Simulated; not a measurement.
# Sb4F12, a composed functional: a self-consistent calculation at fixed positions

Program: an electronic-structure code (development build), plane waves with its own PAW datasets. The cell is a known structure type with other elements put in, at an estimated volume. It was generated, and needn't be a real material.

## Input

Lengths are in Å, energies in eV and positions fractional. Keys for the starting density, mixing and convergence are left out.

```yaml
crystal:
  lattice:
    - [8.922424, 0.0, 0.0]
    - [0.0, 6.160721, 0.0]
    - [0.0, 0.0, 4.572489]
  atoms:
    - { symbol: Sb, position: [0.1582, 0.25, 0.379] }
    - { symbol: Sb, position: [0.3418, 0.75, 0.879] }
    - { symbol: Sb, position: [0.6582, 0.25, 0.121] }
    - { symbol: Sb, position: [0.8418, 0.75, 0.621] }
    - { symbol: F, position: [0.0422, 0.25, 0.101] }
    - { symbol: F, position: [0.4578, 0.75, 0.601] }
    - { symbol: F, position: [0.5422, 0.25, 0.399] }
    - { symbol: F, position: [0.9578, 0.75, 0.899] }
    - { symbol: F, position: [0.1517, 0.5315, 0.3634] }
    - { symbol: F, position: [0.3483, 0.4685, 0.8634] }
    - { symbol: F, position: [0.6517, 0.9685, 0.1366] }
    - { symbol: F, position: [0.8483, 0.0315, 0.6366] }
    - { symbol: F, position: [0.8483, 0.4685, 0.6366] }
    - { symbol: F, position: [0.6517, 0.5315, 0.1366] }
    - { symbol: F, position: [0.3483, 0.0315, 0.8634] }
    - { symbol: F, position: [0.1517, 0.9685, 0.3634] }
kpoints:
  mp_grid: { grid: [2, 3, 4], shift: [0.0, 0.0, 0.0] }
magnetization:
  spin_polarized: false
scf:
  occupations: { method: gaussian, width: 0.0926 }
  lower_state_search: "off"
hamiltonian:
  pseudopotentials: { kind: paw }
  xc: { exchange: r2scan, correlation: pbe }
basis:
  ecutwfc: 500
```

## Result

- Free energy: -35696.7060 eV per cell, -2231.0441 eV per atom (its zero depends on the PAW datasets)
- Energy extrapolated to zero smearing: -35696.7060 eV per cell
- Valence electrons: 144
- k-points at the start of the run: 12
- Spin: not polarised

Electrons near each atom are the smooth valence density's integral over a sphere (radii in Å: Sb 1.40, F 0.96). The spheres may overlap, only waves up to 11 Å⁻¹ are summed, and the values aren't ionic charges.

| Atom | Electrons |
|---|---|
| Sb 1 | 15.25 |
| Sb 2 | 15.25 |
| Sb 3 | 15.25 |
| Sb 4 | 15.25 |
| F 5 | 6.99 |
| F 6 | 6.99 |
| F 7 | 6.99 |
| F 8 | 6.99 |
| F 9 | 6.92 |
| F 10 | 6.92 |
| F 11 | 6.92 |
| F 12 | 6.92 |
| F 13 | 6.92 |
| F 14 | 6.92 |
| F 15 | 6.92 |
| F 16 | 6.92 |

Long-wave Fourier components of the smooth valence density, as the integral over the cell of the density times exp(-iG·r), in electrons:

| h k l | d, Å | Re | Im |
|---|---|---|---|
| 2 0 0 | 4.461 | -13.5 | 0.00 |
| 1 0 1 | 4.069 | -16.2 | 0.00 |
| 1 0 -1 | 4.069 | -16.2 | 0.00 |
| 0 1 1 | 3.672 | -34.1 | 0.00 |
| 0 1 -1 | 3.672 | 34.1 | 0.00 |
| 2 1 0 | 3.613 | -39.4 | 0.00 |
| 2 -1 0 | 3.613 | 39.4 | 0.00 |
| 1 1 1 | 3.395 | 14.1 | 0.00 |
| 1 1 -1 | 3.395 | 14.1 | 0.00 |
| 1 -1 1 | 3.395 | -14.1 | 0.00 |
| 1 -1 -1 | 3.395 | -14.1 | 0.00 |
| 2 0 1 | 3.193 | -62.2 | 0.00 |
| 2 0 -1 | 3.193 | 62.2 | 0.00 |
| 0 2 0 | 3.080 | -16.8 | 0.00 |

This state isn't known to be the ground state.
